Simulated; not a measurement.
# Te4CdAl2, PBE: a self-consistent calculation at fixed positions

Program: an electronic-structure code (development build), plane waves with its own PAW datasets. The cell is a slab in vacuum. It was generated, and needn't be a real material.

## Input

Lengths are in Å, energies in eV and positions fractional. Keys for the starting density, mixing and convergence are left out.

```yaml
crystal:
  lattice:
    - [7.310655, 0.0, 0.0]
    - [2.372438, 5.375096, 0.0]
    - [0.0, 0.0, 13.500796]
  atoms:
    - { symbol: Te, position: [0.951552, 0.259462, 0.239194] }
    - { symbol: Te, position: [0.367004, 0.569525, 0.138594] }
    - { symbol: Te, position: [0.793905, 0.79851, 0.051797] }
    - { symbol: Te, position: [0.588783, 0.959498, 0.345699] }
    - { symbol: Cd, position: [0.116931, 0.978738, 0.090686] }
    - { symbol: Al, position: [0.682376, 0.658187, 0.20283] }
    - { symbol: Al, position: [0.281457, 0.398871, 0.28971] }
kpoints:
  mp_grid: { grid: [3, 4, 1], shift: [0.5, 0.0, 0.0] }
magnetization:
  spin_polarized: false
scf:
  occupations: { method: fermi_dirac }
  lower_state_search: "off"
hamiltonian:
  pseudopotentials: { kind: paw }
  xc: pbe
basis:
  ecutwfc: 420
```

## Result

- Free energy: -37248.1269 eV per cell, -5321.1610 eV per atom (its zero depends on the PAW datasets)
- Energy extrapolated to zero smearing: -37248.0719 eV per cell
- Valence electrons: 90
- k-points at the start of the run: 7
- Spin: not polarised

Electrons near each atom are the smooth valence density's integral over a sphere (radii in Å: Te 1.40, Cd 1.40, Al 1.40). The spheres may overlap, only waves up to 11 Å⁻¹ are summed, and the values aren't ionic charges.

| Atom | Electrons |
|---|---|
| Te 1 | 14.24 |
| Te 2 | 14.32 |
| Te 3 | 14.16 |
| Te 4 | 14.14 |
| Cd 5 | 18.86 |
| Al 6 | 2.38 |
| Al 7 | 1.85 |

Long-wave Fourier components of the smooth valence density, as the integral over the cell of the density times exp(-iG·r), in electrons:

| h k l | d, Å | Re | Im |
|---|---|---|---|
| 0 0 1 | 13.501 | 33.5 | -60.8 |
| 0 0 2 | 6.750 | -6.22 | -28.0 |
| 1 0 0 | 6.688 | 7.99 | 2.88 |
| 1 0 1 | 5.993 | 16.1 | -10.4 |
| 1 0 -1 | 5.993 | 16.0 | -3.17 |
| 1 1 0 | 5.384 | 4.08 | -6.12 |
| 0 1 0 | 5.375 | 19.1 | 11.2 |
| 1 1 1 | 5.001 | 7.81 | -6.31 |
| 1 1 -1 | 5.001 | 24.5 | 2.98 |
| 0 1 1 | 4.994 | 2.58 | 5.96 |
| 0 1 -1 | 4.994 | 3.45 | 24.1 |
| 1 0 2 | 4.751 | -14.4 | -15.8 |
| 1 0 -2 | 4.751 | 18.4 | 17.2 |
| 0 0 3 | 4.500 | 3.20 | -21.6 |

This state isn't known to be the ground state.
